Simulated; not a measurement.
# Ni2S2, r2SCAN: a self-consistent calculation at fixed positions

Program: an electronic-structure code (development build), plane waves with its own PAW datasets. The cell is a known structure type with other elements put in, at an estimated volume. It was generated, and needn't be a real material.

## Input

Lengths are in Å, energies in eV and positions fractional. Keys for the starting density, mixing and convergence are left out.

```yaml
crystal:
  lattice:
    - [1.725187, 2.988109, 0.0]
    - [-1.725187, 2.988109, 0.0]
    - [0.0, 0.0, 5.039139]
  atoms:
    - { symbol: Ni, position: [0.0, 0.0, 0.0] }
    - { symbol: Ni, position: [0.0, 0.0, 0.5] }
    - { symbol: S, position: [0.33333, 0.33334, 0.25] }
    - { symbol: S, position: [0.66666, 0.66667, 0.75] }
kpoints:
  mp_grid: { grid: [6, 6, 4], shift: [0.0, 0.0, 0.0] }
magnetization:
  spin_polarized: false
scf:
  occupations: { method: fermi_dirac, width: 0.1359 }
  lower_state_search: "off"
hamiltonian:
  pseudopotentials: { kind: paw }
  xc: r2scan
basis:
  ecutwfc: 500
```

## Result

- Free energy: -13503.6660 eV per cell, -3375.9165 eV per atom (its zero depends on the PAW datasets)
- Energy extrapolated to zero smearing: -13503.5837 eV per cell
- Valence electrons: 48
- k-points at the start of the run: 21
- Spin: not polarised

Electrons near each atom are the smooth valence density's integral over a sphere (radii in Å: Ni 1.38, S 1.32). The spheres may overlap, only waves up to 11 Å⁻¹ are summed, and the values aren't ionic charges.

| Atom | Electrons |
|---|---|
| Ni 1 | 18.01 |
| Ni 2 | 18.01 |
| S 3 | 5.56 |
| S 4 | 5.56 |

Long-wave Fourier components of the smooth valence density, as its integral over the cell times exp(-iG·r), in electrons:

| h k l | d, Å | Re | Im |
|---|---|---|---|
| 0 1 0 | 2.988 | 24.6 | 0.00 |
| 1 0 0 | 2.988 | 24.6 | 0.00 |
| 1 1 0 | 2.988 | 24.6 | 0.00 |
| 0 1 1 | 2.570 | -3.28 | 0.00 |
| 0 1 -1 | 2.570 | 3.28 | 0.00 |
| 1 0 1 | 2.570 | -3.28 | 0.00 |
| 1 0 -1 | 2.570 | 3.28 | 0.00 |
| 1 1 1 | 2.570 | 3.28 | 0.00 |
| 1 1 -1 | 2.570 | -3.28 | 0.00 |
| 0 0 2 | 2.520 | 21.2 | 0.00 |
| 0 1 2 | 1.926 | 21.0 | 0.00 |
| 0 1 -2 | 1.926 | 21.0 | 0.00 |
| 1 0 2 | 1.926 | 21.0 | 0.00 |
| 1 0 -2 | 1.926 | 21.0 | 0.00 |

This state isn't known to be the ground state.
